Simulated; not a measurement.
# OsW2B2, PBE with spin-orbit coupling: a self-consistent calculation at fixed positions

Program: an electronic-structure code (development build), plane waves with its own PAW datasets. The cell is a known structure type with other elements put in, then strained and with its atoms displaced. It was generated, and needn't be a real material.

## Input

Lengths are in Å, energies in eV and positions fractional. Keys for the starting density, mixing and convergence are left out.

```yaml
crystal:
  lattice:
    - [0.019151, -0.000322, 3.163337]
    - [3.472955, -2.308438, 1.603224]
    - [3.412094, 2.243781, -1.560575]
  atoms:
    - { symbol: Os, position: [0.965033, 0.055495, 0.021249] }
    - { symbol: W, position: [0.520392, 0.696419, 0.719461] }
    - { symbol: W, position: [0.527326, 0.279204, 0.329026] }
    - { symbol: B, position: [0.823181, 0.708532, 0.297039] }
    - { symbol: B, position: [0.234067, 0.290867, 0.691581] }
kpoints:
  mp_grid: { grid: [7, 5, 5], shift: [0.0, 0.0, 0.5] }
magnetization:
  noncollinear: true
  spin_orbit: true
scf:
  occupations: { method: fermi_dirac, width: 0.0349 }
hamiltonian:
  pseudopotentials: { kind: paw_fr }
  xc: pbe
basis:
  ecutwfc: 420
```

## Result

- Free energy: -32542.4789 eV per cell, -6508.4958 eV per atom (its zero depends on the PAW datasets)
- Energy extrapolated to zero smearing: -32542.4746 eV per cell
- Valence electrons: 50
- k-points at the start of the run: 88
- Spin: spinor wavefunctions, with every site's spin moment under 0.01 μB

Electrons near each atom are the smooth valence density's integral over a sphere (radii in Å: Os 1.40, W 1.40, B 1.15). The spheres may overlap, only waves up to 11 Å⁻¹ are summed, and the values aren't ionic charges.

| Atom | Electrons |
|---|---|
| Os 1 | 16.27 |
| W 2 | 13.14 |
| W 3 | 13.41 |
| B 4 | 3.59 |
| B 5 | 3.88 |

Long-wave Fourier components of the smooth valence density, as its integral over the cell times exp(-iG·r), in electrons:

| h k l | d, Å | Re | Im |
|---|---|---|---|
| 0 1 0 | 3.829 | 4.79 | -4.26 |
| 0 0 1 | 3.764 | 3.63 | -0.56 |
| 0 1 1 | 3.442 | -1.41 | -3.64 |
| 1 1 0 | 2.888 | 9.98 | -0.89 |
| 1 0 -1 | 2.861 | 10.0 | 3.66 |
| 1 1 -1 | 2.598 | -3.77 | -1.09 |
| 1 0 0 | 2.597 | -3.96 | 3.45 |
| 0 1 -1 | 2.276 | 14.5 | 0.94 |
| 1 2 0 | 2.094 | 12.5 | -2.55 |
| 1 -1 -1 | 2.074 | 11.3 | 2.94 |
| 1 1 1 | 2.073 | 12.3 | -2.98 |
| 0 2 1 | 2.064 | 9.73 | -4.02 |
| 1 0 -2 | 2.053 | 11.5 | 3.40 |
| 0 1 2 | 2.034 | 10.2 | -4.56 |

This state isn't known to be the ground state.
